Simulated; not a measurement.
# EuSe2Rb, a composed functional: a self-consistent calculation at fixed positions

Program: an electronic-structure code (development build), plane waves with its own PAW datasets. The cell is a known structure type with other elements put in, then strained and with its atoms displaced. It was generated, and needn't be a real material.

## Input

Lengths are in Å, energies in eV and positions fractional. Keys for the starting density, mixing and convergence are left out.

```yaml
crystal:
  lattice:
    - [2.109961, 3.681655, 0.002659]
    - [-2.237214, 3.755125, 0.008116]
    - [-2.204887, 1.287699, 7.774807]
  atoms:
    - { symbol: Eu, position: [0.504271, 0.986851, 0.511354] }
    - { symbol: Se, position: [0.282538, 0.525322, 0.70778] }
    - { symbol: Se, position: [0.769213, 0.432392, 0.294424] }
    - { symbol: Rb, position: [0.987133, 0.150159, 0.96756] }
kpoints:
  mp_grid: { grid: [5, 5, 3], shift: [0.0, 0.5, 0.0] }
magnetization:
  spin_polarized: false
scf:
  occupations: { method: fermi_dirac, width: 0.0991 }
  lower_state_search: standard
hamiltonian:
  pseudopotentials: { kind: paw }
  xc: { exchange: r2scan, correlation: pbe }
basis:
  ecutwfc: 500
```

## Result

- Free energy: -23012.2866 eV per cell, -5753.0716 eV per atom (its zero depends on the PAW datasets)
- Energy extrapolated to zero smearing: -23012.2853 eV per cell
- Valence electrons: 58
- k-points at the start of the run: 38
- Spin: not polarised

Electrons near each atom are the smooth valence density's integral over a sphere (radii in Å: Eu 1.40, Se 1.40, Rb 1.40). The spheres may overlap, only waves up to 11 Å⁻¹ are summed, and the values aren't ionic charges.

| Atom | Electrons |
|---|---|
| Eu 1 | 14.56 |
| Se 2 | 15.22 |
| Se 3 | 15.10 |
| Rb 4 | 7.53 |

Long-wave Fourier components of the smooth valence density, as its integral over the cell times exp(-iG·r), in electrons:

| h k l | d, Å | Re | Im |
|---|---|---|---|
| 0 0 1 | 7.770 | -15.7 | 2.65 |
| 0 0 2 | 3.885 | -5.28 | 0.82 |
| 0 1 1 | 3.761 | -7.83 | -3.81 |
| 1 1 0 | 3.669 | 0.45 | -4.80 |
| 1 0 0 | 3.651 | -6.90 | 0.84 |
| 0 1 0 | 3.616 | -9.26 | -6.38 |
| 1 1 1 | 3.544 | -9.33 | -2.36 |
| 1 0 -1 | 3.525 | -6.91 | 3.44 |
| 0 1 2 | 3.193 | 35.9 | -0.30 |
| 1 1 -1 | 3.130 | 30.4 | -3.03 |
| 1 0 1 | 3.121 | 35.6 | -3.47 |
| 0 1 -1 | 2.944 | 3.88 | -3.52 |
| 1 1 2 | 2.910 | -1.15 | -1.20 |
| 1 0 -2 | 2.898 | 6.30 | -4.10 |

This state isn't known to be the ground state.
